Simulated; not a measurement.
# SmAg, r2SCAN: a self-consistent calculation at fixed positions

Program: an electronic-structure code (development build), plane waves with its own PAW datasets. The cell is a known structure type with other elements put in, then strained and with its atoms displaced. It was generated, and needn't be a real material.

## Input

Lengths are in Å, energies in eV and positions fractional. Keys for the starting density, mixing and convergence are left out.

```yaml
crystal:
  lattice:
    - [3.426606, -0.099909, 0.017726]
    - [-0.099909, 3.433067, -0.050514]
    - [0.017726, -0.050514, 3.443621]
  atoms:
    - { symbol: Sm, position: [0.514571, 0.485851, 0.523354], spin: 5.0 }
    - { symbol: Ag, position: [0.978024, 0.98457, 0.036545] }
kpoints:
  mp_grid: { grid: [5, 5, 5], shift: [0.0, 0.0, 0.0] }
magnetization:
  spin_polarized: true
scf:
  occupations: { method: fermi_dirac }
hamiltonian:
  pseudopotentials: { kind: paw }
  xc: r2scan
basis:
  ecutwfc: 500
```

## Result

- Free energy: -15861.9333 eV per cell, -7930.9666 eV per atom (its zero depends on the PAW datasets)
- Energy extrapolated to zero smearing: -15861.8825 eV per cell
- Valence electrons: 35
- k-points at the start of the run: 63
- Spin: collinear
- Total spin moment of the cell: about 6.1 μB

Electrons near each atom are the smooth valence density's integral over a sphere (radii in Å: Sm 1.40, Ag 1.40). The spheres may overlap, only waves up to 11 Å⁻¹ are summed, and the values aren't ionic charges. The spin moments are the program's own, from other spheres that don't overlap.

| Atom | Electrons | Spin moment, μB |
|---|---|---|
| Sm 1 | 13.96 | 5.61 |
| Ag 2 | 18.38 | 0.05 |

Long-wave Fourier components of the smooth valence density, as its integral over the cell times exp(-iG·r), in electrons:

| h k l | d, Å | Re | Im |
|---|---|---|---|
| 0 0 1 | 3.442 | 3.74 | -1.71 |
| 0 1 0 | 3.428 | 3.98 | 0.47 |
| 1 0 0 | 3.422 | 3.92 | 2.80 |
| 1 -1 0 | 2.495 | 17.8 | -0.84 |
| 0 1 -1 | 2.465 | 16.9 | 5.06 |
| 1 0 1 | 2.438 | 17.2 | -2.60 |
| 1 0 -1 | 2.416 | 16.6 | 4.13 |
| 0 1 1 | 2.394 | 17.0 | -1.76 |
| 1 1 0 | 2.354 | 16.5 | 2.35 |
| 1 -1 1 | 2.047 | 3.21 | 0.16 |
| 1 -1 -1 | 1.994 | 2.72 | 2.38 |
| 1 1 -1 | 1.956 | 2.20 | 2.87 |
| 1 1 1 | 1.931 | 3.02 | 0.77 |
| 0 0 2 | 1.721 | 9.48 | -4.01 |

This state isn't known to be the ground state. An open f shell has many self-consistent states, and a run often ends in a higher one.
